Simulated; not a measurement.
# TeClCu3Se3, PBE +U: a self-consistent calculation at fixed positions

Program: an electronic-structure code (development build), plane waves with its own PAW datasets. The cell is a known structure type with other elements put in, then strained and with its atoms displaced. It was generated, and needn't be a real material.

## Input

Lengths are in Å, energies in eV and positions fractional. Keys for the starting density, mixing and convergence are left out.

```yaml
crystal:
  lattice:
    - [3.490126, 2.122328, 3.420444]
    - [-3.865675, 2.201523, 3.770528]
    - [-0.119189, -4.097543, 3.456801]
  atoms:
    - { symbol: Te, position: [0.248715, 0.247638, 0.245958] }
    - { symbol: Cl, position: [0.572832, 0.571671, 0.571809] }
    - { symbol: Cu, position: [0.775143, 0.195663, 0.764783] }
    - { symbol: Cu, position: [0.760953, 0.760701, 0.199021] }
    - { symbol: Cu, position: [0.197204, 0.771289, 0.76865] }
    - { symbol: Se, position: [0.967488, 0.461433, 0.972108] }
    - { symbol: Se, position: [0.974879, 0.972976, 0.464018] }
    - { symbol: Se, position: [0.463569, 0.976058, 0.974177] }
kpoints:
  mp_grid: { grid: [4, 3, 4], shift: [0.5, 0.0, 0.0] }
magnetization:
  spin_polarized: false
scf:
  occupations: { method: fermi_dirac }
hamiltonian:
  pseudopotentials: { kind: paw }
  xc: pbe
  hubbard:
    projectors: all-electron-ortho-atomic
    sites: [{ species: Cu, l: d, u_eff: 5.37 }]
basis:
  ecutwfc: 420
```

## Result

- Free energy: -44341.0906 eV per cell, -5542.6363 eV per atom (its zero depends on the PAW datasets)
- Energy extrapolated to zero smearing: -44341.0905 eV per cell
- Valence electrons: 128
- k-points at the start of the run: 24
- Spin: not polarised

Electrons near each atom are the smooth valence density's integral over a sphere (radii in Å: Te 1.40, Cl 1.28, Cu 1.40, Se 1.40). The spheres may overlap, only waves up to 11 Å⁻¹ are summed, and the values aren't ionic charges.

| Atom | Electrons |
|---|---|
| Te 1 | 14.36 |
| Cl 2 | 6.30 |
| Cu 3 | 18.76 |
| Cu 4 | 18.83 |
| Cu 5 | 18.83 |
| Se 6 | 15.38 |
| Se 7 | 15.37 |
| Se 8 | 15.37 |

Eigenvalues of the Hubbard occupation matrices (for one spin):

- Cu 3 3d: 0.98 0.98 0.99 0.99 1.00
- Cu 4 3d: 0.98 0.98 0.99 0.99 0.99
- Cu 5 3d: 0.98 0.98 0.99 0.99 0.99

Long-wave Fourier components of the smooth valence density, as its integral over the cell times exp(-iG·r), in electrons:

| h k l | d, Å | Re | Im |
|---|---|---|---|
| 0 1 0 | 5.730 | 18.6 | 8.62 |
| 0 0 1 | 5.291 | 18.2 | 8.99 |
| 1 0 0 | 5.266 | 18.3 | 9.32 |
| 0 1 1 | 4.172 | -3.99 | 1.70 |
| 1 1 0 | 4.131 | -3.89 | -1.82 |
| 1 0 1 | 3.886 | -4.03 | 2.61 |
| 1 -1 0 | 3.665 | -9.10 | -0.29 |
| 0 1 -1 | 3.654 | -10.1 | -1.32 |
| 1 0 -1 | 3.595 | -10.0 | -1.72 |
| 1 1 1 | 3.535 | -37.1 | 41.7 |
| 1 -1 -1 | 3.057 | -33.0 | 53.5 |
| 1 1 -1 | 3.034 | -33.3 | -55.5 |
| 1 -1 1 | 2.971 | -33.3 | -53.6 |
| 0 2 0 | 2.865 | -16.6 | 5.38 |

This state isn't known to be the ground state.
